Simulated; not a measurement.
# Sn2Ni2Cu4, a composed functional +U: a self-consistent calculation at fixed positions

Program: an electronic-structure code (development build), plane waves with its own PAW datasets. The cell is strained, with displaced atoms. It was generated, and needn't be a real material.

## Input

Lengths are in Å, energies in eV and positions fractional. Keys for the starting density, mixing and convergence are left out.

```yaml
crystal:
  lattice:
    - [-3.147563, 6.217502, 3.169655]
    - [3.003902, 0.079396, 2.867201]
    - [3.102841, 3.096161, -0.019543]
  atoms:
    - { symbol: Sn, position: [0.994824, 0.026588, 0.980981] }
    - { symbol: Sn, position: [0.508735, 0.47041, 0.996065] }
    - { symbol: Ni, position: [0.239768, 0.765788, 0.487992] }
    - { symbol: Ni, position: [0.757312, 0.277585, 0.502036] }
    - { symbol: Cu, position: [0.129388, 0.390845, 0.223566] }
    - { symbol: Cu, position: [0.620534, 0.856027, 0.241663] }
    - { symbol: Cu, position: [0.365709, 0.119643, 0.779918] }
    - { symbol: Cu, position: [0.871982, 0.614037, 0.760225] }
kpoints:
  mp_grid: { grid: [3, 5, 5], shift: [0.0, 0.5, 0.5] }
magnetization:
  spin_polarized: false
scf:
  occupations: { method: gaussian, width: 0.2556 }
  lower_state_search: "off"
hamiltonian:
  pseudopotentials: { kind: paw }
  xc: { exchange: { rpw86: 0.34, rpbe: 0.66 }, correlation: pbesol }
  hubbard:
    projectors: all-electron-ortho-atomic
    sites:
      - { species: Cu, l: d, u_eff: 6.8 }
      - { species: Ni, l: d, u_eff: 1.62 }
basis:
  ecutwfc: 420
```

## Result

- Free energy: -50396.1904 eV per cell, -6299.5238 eV per atom (its zero depends on the PAW datasets)
- Energy extrapolated to zero smearing: -50396.1432 eV per cell
- Valence electrons: 140
- k-points at the start of the run: 38
- Spin: not polarised

Electrons near each atom are the smooth valence density's integral over a sphere (radii in Å: Sn 1.40, Ni 1.38, Cu 1.40). The spheres may overlap, only waves up to 11 Å⁻¹ are summed, and the values aren't ionic charges.

| Atom | Electrons |
|---|---|
| Sn 1 | 12.44 |
| Sn 2 | 12.45 |
| Ni 3 | 17.59 |
| Ni 4 | 17.60 |
| Cu 5 | 18.76 |
| Cu 6 | 18.79 |
| Cu 7 | 18.71 |
| Cu 8 | 18.86 |

Eigenvalues of the Hubbard occupation matrices (for one spin):

- Ni 3 3d: 0.89 0.90 0.91 0.92 0.92
- Ni 4 3d: 0.89 0.90 0.90 0.92 0.93
- Cu 5 3d: 0.98 0.98 0.98 0.99 0.99
- Cu 6 3d: 0.98 0.98 0.98 0.99 0.99
- Cu 7 3d: 0.98 0.98 0.98 0.99 0.99
- Cu 8 3d: 0.98 0.98 0.98 0.99 0.99

Long-wave Fourier components of the smooth valence density, as the integral over the cell of the density times exp(-iG·r), in electrons:

| h k l | d, Å | Re | Im |
|---|---|---|---|
| 1 0 0 | 7.235 | 1.71 | -0.09 |
| 1 0 1 | 3.684 | -3.37 | 0.17 |
| 0 1 1 | 3.671 | 5.28 | -3.30 |
| 2 0 0 | 3.618 | -13.1 | -1.03 |
| 0 0 1 | 3.533 | -3.54 | 0.34 |
| 1 1 1 | 3.502 | -15.4 | 3.83 |
| 0 1 0 | 3.487 | -3.85 | -1.11 |
| 1 -1 0 | 3.381 | -11.2 | -4.63 |
| 1 -1 -1 | 3.085 | -14.8 | 1.82 |
| 2 0 1 | 3.080 | -15.2 | 0.39 |
| 1 1 0 | 2.947 | -15.0 | -6.38 |
| 1 0 -1 | 2.830 | -0.13 | -3.82 |
| 2 1 1 | 2.805 | -1.77 | -1.27 |
| 2 -1 0 | 2.763 | -3.94 | 3.55 |

This state isn't known to be the ground state. Spin polarisation was switched off, and a magnetic state may lie much lower.
